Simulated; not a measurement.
# NaCoZr2F11, PBE: a self-consistent calculation at fixed positions

Program: an electronic-structure code (development build), plane waves with its own PAW datasets. The cell is strained, with displaced atoms. It was generated, and needn't be a real material.

## Input

Lengths are in Å, energies in eV and positions fractional. Keys for the starting density, mixing and convergence are left out.

```yaml
crystal:
  lattice:
    - [4.516309, 3.365407, 0.051021]
    - [4.549439, -3.410092, -0.11108]
    - [3.474804, -0.184512, -6.838669]
  atoms:
    - { symbol: Na, position: [0.985736, 0.975257, 0.998858] }
    - { symbol: Co, position: [0.01913, 0.0105, 0.491252] }
    - { symbol: Zr, position: [0.533743, 0.489188, 0.7655] }
    - { symbol: Zr, position: [0.490253, 0.480568, 0.249921] }
    - { symbol: F, position: [0.51254, 0.487537, 0.500402] }
    - { symbol: F, position: [0.331752, 0.652992, 0.979468] }
    - { symbol: F, position: [0.665987, 0.282991, 0.011954] }
    - { symbol: F, position: [0.223321, 0.205823, 0.387655] }
    - { symbol: F, position: [0.76044, 0.741408, 0.636455] }
    - { symbol: F, position: [0.262229, 0.259815, 0.878189] }
    - { symbol: F, position: [0.749093, 0.709637, 0.112489] }
    - { symbol: F, position: [0.219709, 0.860548, 0.659122] }
    - { symbol: F, position: [0.233073, 0.764498, 0.295749] }
    - { symbol: F, position: [0.75502, 0.20206, 0.336318] }
    - { symbol: F, position: [0.809409, 0.260589, 0.669732] }
kpoints:
  mp_grid: { grid: [4, 4, 3], shift: [0.5, 0.5, 0.5] }
magnetization:
  spin_polarized: false
scf:
  occupations: { method: fermi_dirac }
  lower_state_search: "off"
hamiltonian:
  pseudopotentials: { kind: paw }
  xc: pbe
basis:
  ecutwfc: 420
```

## Result

- Free energy: -23886.3459 eV per cell, -1592.4231 eV per atom (its zero depends on the PAW datasets)
- Energy extrapolated to zero smearing: -23886.2740 eV per cell
- Valence electrons: 127
- k-points at the start of the run: 24
- Spin: not polarised

Electrons near each atom are the smooth valence density's integral over a sphere (radii in Å: Na 1.40, Co 1.39, Zr 1.40, F 0.96). The spheres may overlap, only waves up to 11 Å⁻¹ are summed, and the values aren't ionic charges.

| Atom | Electrons |
|---|---|
| Na 1 | 8.52 |
| Co 2 | 17.80 |
| Zr 3 | 10.71 |
| Zr 4 | 10.64 |
| F 5 | 6.82 |
| F 6 | 6.77 |
| F 7 | 6.77 |
| F 8 | 6.89 |
| F 9 | 6.76 |
| F 10 | 6.72 |
| F 11 | 6.75 |
| F 12 | 6.74 |
| F 13 | 6.77 |
| F 14 | 6.79 |
| F 15 | 6.81 |

Long-wave Fourier components of the smooth valence density, as its integral over the cell times exp(-iG·r), in electrons:

| h k l | d, Å | Re | Im |
|---|---|---|---|
| 0 0 1 | 6.810 | -11.6 | -0.02 |
| 1 0 0 | 5.217 | -2.25 | 0.42 |
| 0 1 0 | 5.148 | -0.70 | -4.15 |
| 0 1 1 | 4.972 | -11.9 | 3.05 |
| 1 0 1 | 4.785 | -13.2 | 2.82 |
| 1 1 1 | 4.483 | -6.10 | 7.06 |
| 1 1 0 | 4.027 | 53.0 | -5.21 |
| 1 0 -1 | 3.703 | -8.57 | 1.02 |
| 0 1 -1 | 3.578 | -11.5 | 4.38 |
| 1 1 2 | 3.514 | 4.69 | 5.35 |
| 0 0 2 | 3.405 | 12.4 | 1.53 |
| 0 1 2 | 3.404 | 41.8 | -0.77 |
| 1 -1 0 | 3.385 | 34.3 | -7.82 |
| 1 0 2 | 3.266 | 40.6 | -2.84 |

This state isn't known to be the ground state.
